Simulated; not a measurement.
# PrIn2S4O2, PBEsol: a self-consistent calculation at fixed positions

Program: an electronic-structure code (development build), plane waves with its own PAW datasets. The cell is a crystal's, with a point defect. It was generated, and needn't be a real material.

## Input

Lengths are in Å, energies in eV and positions fractional. Keys for the starting density, mixing and convergence are left out.

```yaml
crystal:
  lattice:
    - [3.95956, -0.076527, 0.154459]
    - [-0.076654, 4.021695, 0.049744]
    - [0.491349, 0.157979, 12.447078]
  atoms:
    - { symbol: Pr, position: [0.654921, 0.691449, 0.905107] }
    - { symbol: In, position: [0.301991, 0.280169, 0.592547] }
    - { symbol: In, position: [0.676874, 0.799909, 0.399741] }
    - { symbol: S, position: [0.249979, 0.268413, 0.429806] }
    - { symbol: S, position: [0.755946, 0.693548, 0.598874] }
    - { symbol: S, position: [0.300405, 0.293238, 0.790642] }
    - { symbol: S, position: [0.782613, 0.760053, 0.210557] }
    - { symbol: O, position: [0.711141, 0.192958, 0.992274] }
    - { symbol: O, position: [0.216339, 0.819655, 0.995127] }
kpoints:
  mp_grid: { grid: [5, 5, 2], shift: [0.5, 0.5, 0.0] }
magnetization:
  spin_polarized: false
scf:
  occupations: { method: fermi_dirac }
  lower_state_search: "off"
hamiltonian:
  pseudopotentials: { kind: paw }
  xc: pbesol
total_charge: 2
basis:
  ecutwfc: 420
```

## Result

- Free energy: -22564.5673 eV per cell, -2507.1741 eV per atom (its zero depends on the PAW datasets)
- Energy extrapolated to zero smearing: -22564.4066 eV per cell
- Valence electrons: 73
- k-points at the start of the run: 26
- Spin: not polarised

Electrons near each atom are the smooth valence density's integral over a sphere (radii in Å: Pr 1.40, In 1.40, S 1.32, O 0.95). The spheres may overlap, only waves up to 11 Å⁻¹ are summed, and the values aren't ionic charges.

| Atom | Electrons |
|---|---|
| Pr 1 | 10.40 |
| In 2 | 11.79 |
| In 3 | 11.40 |
| S 4 | 5.51 |
| S 5 | 5.21 |
| S 6 | 5.11 |
| S 7 | 4.70 |
| O 8 | 5.31 |
| O 9 | 5.35 |

Long-wave Fourier components of the smooth valence density, as its integral over the cell times exp(-iG·r), in electrons:

| h k l | d, Å | Re | Im |
|---|---|---|---|
| 0 0 1 | 12.415 | -5.46 | 7.66 |
| 0 0 2 | 6.207 | 18.9 | 9.84 |
| 0 0 3 | 4.138 | 7.88 | 9.14 |
| 0 1 0 | 4.018 | -0.31 | 6.34 |
| 1 0 0 | 3.948 | -11.8 | 5.59 |
| 0 1 1 | 3.854 | 11.3 | 0.77 |
| 1 0 1 | 3.851 | 10.6 | 2.47 |
| 0 1 -1 | 3.793 | -7.13 | 11.9 |
| 1 0 -1 | 3.679 | -6.75 | 8.69 |
| 1 0 2 | 3.458 | -14.7 | -5.40 |
| 0 1 2 | 3.416 | -9.53 | 2.48 |
| 0 1 -2 | 3.332 | 15.2 | -2.02 |
| 1 0 -2 | 3.218 | 7.79 | 5.17 |
| 0 0 4 | 3.104 | -6.69 | 5.10 |

This state isn't known to be the ground state.
